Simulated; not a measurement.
# Fe2O2Cl2, HSE06: a self-consistent calculation at fixed positions

Program: an electronic-structure code (development build), plane waves with its own PAW datasets. The cell matches entry 1010309 of the Crystallography Open Database, at 1.026 times its volume per atom.

## Input

Lengths are in Å, energies in eV and positions fractional. Keys for the starting density, mixing and convergence are left out.

```yaml
crystal:
  lattice:
    - [3.78274174, 0.0, 0.0]
    - [0.0, 8.01941249, 0.0]
    - [0.0, 0.0, 3.32881273]
  atoms:
    - { symbol: Fe, position: [0.0, 0.097, 0.5], spin: 4.0 }
    - { symbol: Fe, position: [0.5, 0.903, 0.0], spin: 4.0 }
    - { symbol: O, position: [0.0, 0.917, 0.0] }
    - { symbol: O, position: [0.5, 0.083, 0.5] }
    - { symbol: Cl, position: [0.0, 0.305, 0.0] }
    - { symbol: Cl, position: [0.5, 0.695, 0.5] }
kpoints:
  mp_grid: { grid: [5, 3, 5], shift: [0, 0, 0] }
magnetization:
  spin_polarized: true
scf:
  occupations: { method: fermi_dirac, width: 0.0246 }
hamiltonian:
  pseudopotentials: { kind: paw }
  xc: hse06
basis:
  ecutwfc: 420
```

## Result

- Free energy: -12255.5386 eV per cell, -2042.5898 eV per atom (its zero depends on the PAW datasets)
- Energy extrapolated to zero smearing: -12255.5386 eV per cell
- Valence electrons: 58
- k-points at the start of the run: 18
- Spin: collinear
- Total spin moment of the cell: about 10.0 μB

Electrons near each atom are the smooth valence density's integral over a sphere (radii in Å: Fe 1.40, O 0.95, Cl 1.28). The spheres may overlap, only waves up to 11 Å⁻¹ are summed, and the values aren't ionic charges. The spin moments are the program's own, from other spheres that don't overlap.

| Atom | Electrons | Spin moment, μB |
|---|---|---|
| Fe 1 | 15.71 | 3.89 |
| Fe 2 | 15.71 | 3.89 |
| O 3 | 5.78 | 0.42 |
| O 4 | 5.78 | 0.42 |
| Cl 5 | 6.27 | 0.23 |
| Cl 6 | 6.27 | 0.23 |

Long-wave Fourier components of the smooth valence density, as its integral over the cell times exp(-iG·r), in electrons:

| h k l | d, Å | Re | Im |
|---|---|---|---|
| 0 1 0 | 8.019 | 30.2 | 0.00 |
| 0 2 0 | 4.010 | 6.46 | 0.00 |
| 1 1 0 | 3.421 | 0.00 | -16.5 |
| 1 -1 0 | 3.421 | 0.00 | 16.5 |
| 0 1 1 | 3.075 | 0.00 | 10.5 |
| 0 1 -1 | 3.075 | 0.00 | 10.5 |
| 1 2 0 | 2.752 | 0.00 | -8.81 |
| 1 -2 0 | 2.752 | 0.00 | 8.81 |
| 0 3 0 | 2.673 | -0.31 | 0.00 |
| 0 2 1 | 2.561 | 0.00 | 29.3 |
| 0 2 -1 | 2.561 | 0.00 | 29.3 |
| 1 0 1 | 2.499 | -6.92 | 0.00 |
| 1 0 -1 | 2.499 | -6.92 | 0.00 |
| 1 1 1 | 2.386 | -10.8 | 0.00 |

This state isn't known to be the ground state. A hybrid can settle in a wrong state on a partly filled d or f shell, so these values are doubtful.
